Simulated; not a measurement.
# F6AgGe, a composed functional: a self-consistent calculation at fixed positions

Program: an electronic-structure code (development build), plane waves with its own PAW datasets. The cell is a known structure type with other elements put in, at an estimated volume. It was generated, and needn't be a real material.

## Input

Lengths are in Å, energies in eV and positions fractional. Keys for the starting density, mixing and convergence are left out.

```yaml
crystal:
  lattice:
    - [5.010296, 0.0, 0.0]
    - [-2.434913, 4.432745, 0.0]
    - [0.066249, -2.643547, 4.733844]
  atoms:
    - { symbol: F, position: [0.2508, 0.8537, 0.7367] }
    - { symbol: F, position: [0.7492, 0.1463, 0.2633] }
    - { symbol: F, position: [0.5758, 0.4399, 0.7232] }
    - { symbol: F, position: [0.4242, 0.5601, 0.2768] }
    - { symbol: F, position: [0.8644, 0.1243, 0.7376] }
    - { symbol: F, position: [0.1356, 0.8757, 0.2624] }
    - { symbol: Ag, position: [0.0, 0.0, 0.0] }
    - { symbol: Ge, position: [0.5, 0.0, 0.5] }
kpoints:
  mp_grid: { grid: [4, 5, 4], shift: [0.5, 0.0, 0.5] }
magnetization:
  spin_polarized: false
scf:
  occupations: { method: fermi_dirac, width: 0.1095 }
  lower_state_search: "off"
hamiltonian:
  pseudopotentials: { kind: paw }
  xc: { exchange: { rpbe: 0.7, slater: 0.3 }, correlation: pbesol }
basis:
  ecutwfc: 420
```

## Result

- Free energy: -16642.5915 eV per cell, -2080.3239 eV per atom (its zero depends on the PAW datasets)
- Energy extrapolated to zero smearing: -16642.5232 eV per cell
- Valence electrons: 75
- k-points at the start of the run: 40
- Spin: not polarised

Electrons near each atom are the smooth valence density's integral over a sphere (radii in Å: F 0.96, Ag 1.40, Ge 1.40). The spheres may overlap, only waves up to 11 Å⁻¹ are summed, and the values aren't ionic charges.

| Atom | Electrons |
|---|---|
| F 1 | 6.71 |
| F 2 | 6.71 |
| F 3 | 6.69 |
| F 4 | 6.69 |
| F 5 | 6.71 |
| F 6 | 6.71 |
| Ag 7 | 18.21 |
| Ge 8 | 14.05 |

Long-wave Fourier components of the smooth valence density, as its integral over the cell times exp(-iG·r), in electrons:

| h k l | d, Å | Re | Im |
|---|---|---|---|
| 0 0 1 | 4.734 | 0.09 | 0.00 |
| 1 0 0 | 4.254 | 1.13 | 0.00 |
| 1 -1 0 | 4.158 | 1.61 | 0.00 |
| 0 1 -1 | 4.146 | 1.28 | 0.00 |
| 0 1 0 | 3.870 | 29.5 | 0.00 |
| 1 -1 1 | 3.678 | 28.1 | 0.00 |
| 1 0 -1 | 3.646 | 27.9 | 0.00 |
| 1 0 1 | 2.833 | 19.9 | 0.00 |
| 1 -1 -1 | 2.763 | 16.7 | 0.00 |
| 0 1 -2 | 2.684 | 17.1 | 0.00 |
| 1 1 -1 | 2.557 | 10.4 | 0.00 |
| 1 -2 1 | 2.525 | 3.20 | 0.00 |
| 2 -1 0 | 2.504 | 3.63 | 0.00 |
| 0 1 1 | 2.465 | 5.38 | 0.00 |

This state isn't known to be the ground state.
